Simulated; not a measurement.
# S8P2Li2Zn2, r2SCAN: a self-consistent calculation at fixed positions

Program: an electronic-structure code (development build), plane waves with its own PAW datasets. The cell is a crystal's, with a point defect. It was generated, and needn't be a real material. It carries a charge of +1 e.

## Input

Lengths are in Å, energies in eV and positions fractional. Keys for the starting density, mixing and convergence are left out.

```yaml
crystal:
  lattice:
    - [-2.897458, 2.863713, 4.51707]
    - [5.789762, 0.007777, -0.008324]
    - [2.913012, 8.605809, -4.516502]
  atoms:
    - { symbol: S, position: [0.10914, 0.248219, 0.624605] }
    - { symbol: P, position: [0.62926, 0.256338, 0.121843] }
    - { symbol: Li, position: [0.254865, 0.496897, 0.251275] }
    - { symbol: Li, position: [0.749752, 0.497783, 0.753387] }
    - { symbol: S, position: [0.339685, 0.930891, 0.076167] }
    - { symbol: S, position: [0.84131, 0.942135, 0.558664] }
    - { symbol: S, position: [0.394876, 0.133123, 0.666175] }
    - { symbol: S, position: [0.903637, 0.137468, 0.17481] }
    - { symbol: P, position: [0.058686, 0.3487, 0.793124] }
    - { symbol: S, position: [0.557904, 0.342486, 0.290844] }
    - { symbol: S, position: [0.194208, 0.581203, 0.459368] }
    - { symbol: S, position: [0.687809, 0.574473, 0.972778] }
    - { symbol: Zn, position: [0.004851, 0.001187, 0.996976] }
    - { symbol: Zn, position: [0.508662, 0.009408, 0.506508] }
kpoints:
  mp_grid: { grid: [4, 4, 2], shift: [0.0, 0.0, 0.0] }
magnetization:
  spin_polarized: false
scf:
  occupations: { method: fermi_dirac }
  lower_state_search: "off"
hamiltonian:
  pseudopotentials: { kind: paw }
  xc: r2scan
total_charge: 1
basis:
  ecutwfc: 500
```

## Result

- Free energy: -15836.3203 eV per cell, -1131.1657 eV per atom (its zero depends on the PAW datasets)
- Energy extrapolated to zero smearing: -15836.2237 eV per cell
- Valence electrons: 87
- k-points at the start of the run: 20
- Spin: not polarised

Electrons near each atom are the smooth valence density's integral over a sphere (radii in Å: S 1.32, P 1.39, Li 1.40, Zn 1.40). The spheres may overlap, only waves up to 11 Å⁻¹ are summed, and the values aren't ionic charges.

| Atom | Electrons |
|---|---|
| S 1 | 6.03 |
| P 2 | 5.78 |
| Li 3 | 2.85 |
| Li 4 | 2.73 |
| S 5 | 5.49 |
| S 6 | 5.48 |
| S 7 | 5.38 |
| S 8 | 5.41 |
| P 9 | 4.57 |
| S 10 | 5.46 |
| S 11 | 5.41 |
| S 12 | 5.62 |
| Zn 13 | 11.39 |
| Zn 14 | 11.47 |

Long-wave Fourier components of the smooth valence density, as the integral over the cell of the density times exp(-iG·r), in electrons:

| h k l | d, Å | Re | Im |
|---|---|---|---|
| 0 0 1 | 9.680 | -1.13 | -0.80 |
| 1 0 0 | 5.329 | 0.00 | 0.02 |
| 0 1 1 | 4.971 | -0.50 | 2.65 |
| 1 -1 0 | 4.967 | 0.57 | -0.29 |
| 1 -1 -1 | 4.880 | 16.3 | -13.0 |
| 0 1 0 | 4.867 | 17.3 | -13.5 |
| 1 0 1 | 4.840 | 15.6 | 11.3 |
| 0 0 2 | 4.840 | 18.0 | -13.9 |
| 1 0 -1 | 4.513 | 12.9 | 0.01 |
| 0 1 2 | 4.080 | 15.0 | -2.19 |
| 1 -1 1 | 4.069 | 16.9 | -2.76 |
| 1 -1 -2 | 3.928 | -0.33 | -0.41 |
| 0 1 -1 | 3.913 | -0.51 | 0.39 |
| 1 0 2 | 3.740 | -0.08 | 0.82 |

This state isn't known to be the ground state.
